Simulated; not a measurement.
# Ga2Na2As4K4, PBEsol: a self-consistent calculation at fixed positions

Program: an electronic-structure code (development build), plane waves with its own PAW datasets. The cell is a known structure type with other elements put in, then strained and with its atoms displaced. It was generated, and needn't be a real material.

## Input

Lengths are in Å, energies in eV and positions fractional. Keys for the starting density, mixing and convergence are left out.

```yaml
crystal:
  lattice:
    - [0.034313, -0.05851, 6.542439]
    - [6.478942, -0.025234, 0.035449]
    - [3.19467, 7.183608, -3.319719]
  atoms:
    - { symbol: Ga, position: [0.777397, 0.480663, 0.019134] }
    - { symbol: Ga, position: [0.235571, 0.528296, 0.001159] }
    - { symbol: Na, position: [0.231218, 0.992387, 0.979487] }
    - { symbol: Na, position: [0.751813, 0.001134, 0.003902] }
    - { symbol: As, position: [0.58452, 0.596876, 0.185028] }
    - { symbol: As, position: [0.403826, 0.389467, 0.826942] }
    - { symbol: As, position: [0.920216, 0.787448, 0.829674] }
    - { symbol: As, position: [0.104744, 0.216473, 0.198905] }
    - { symbol: K, position: [0.827942, 0.394598, 0.659435] }
    - { symbol: K, position: [0.163395, 0.55969, 0.350049] }
    - { symbol: K, position: [0.690511, 0.07592, 0.346255] }
    - { symbol: K, position: [0.337007, 0.934684, 0.642087] }
kpoints:
  mp_grid: { grid: [3, 3, 3], shift: [0.0, 0.5, 0.0] }
magnetization:
  spin_polarized: false
scf:
  occupations: { method: cold, width: 0.0377 }
  lower_state_search: "off"
hamiltonian:
  pseudopotentials: { kind: paw }
  xc: pbesol
basis:
  ecutwfc: 420
```

## Result

- Free energy: -35759.0942 eV per cell, -2979.9245 eV per atom (its zero depends on the PAW datasets)
- Energy extrapolated to zero smearing: -35759.0942 eV per cell
- Valence electrons: 140
- k-points at the start of the run: 14
- Spin: not polarised

Electrons near each atom are the smooth valence density's integral over a sphere (radii in Å: Ga 1.40, Na 1.40, As 1.40, K 1.40). The spheres may overlap, only waves up to 11 Å⁻¹ are summed, and the values aren't ionic charges.

| Atom | Electrons |
|---|---|
| Ga 1 | 12.26 |
| Ga 2 | 12.41 |
| Na 3 | 8.45 |
| Na 4 | 8.40 |
| As 5 | 14.19 |
| As 6 | 14.11 |
| As 7 | 14.32 |
| As 8 | 14.26 |
| K 9 | 7.84 |
| K 10 | 7.90 |
| K 11 | 7.87 |
| K 12 | 7.86 |

Long-wave Fourier components of the smooth valence density, as its integral over the cell times exp(-iG·r), in electrons:

| h k l | d, Å | Re | Im |
|---|---|---|---|
| 0 0 1 | 7.166 | 45.5 | -2.21 |
| 1 0 -1 | 5.992 | 1.07 | -0.18 |
| 0 1 0 | 5.920 | -21.6 | -2.32 |
| 1 0 0 | 5.910 | 4.57 | -1.92 |
| 0 1 1 | 5.887 | -22.9 | 6.96 |
| 1 1 0 | 4.628 | 1.47 | 1.60 |
| 1 -1 -1 | 4.579 | -4.83 | -0.25 |
| 1 1 -1 | 3.920 | 22.6 | 2.21 |
| 1 0 -2 | 3.892 | -2.39 | -3.00 |
| 1 -1 -2 | 3.871 | -25.2 | -5.86 |
| 0 1 -1 | 3.859 | -4.34 | -0.73 |
| 1 1 1 | 3.856 | -18.0 | 4.51 |
| 1 -1 0 | 3.846 | 15.2 | 0.56 |
| 0 1 2 | 3.831 | -2.67 | 7.97 |

This state isn't known to be the ground state.
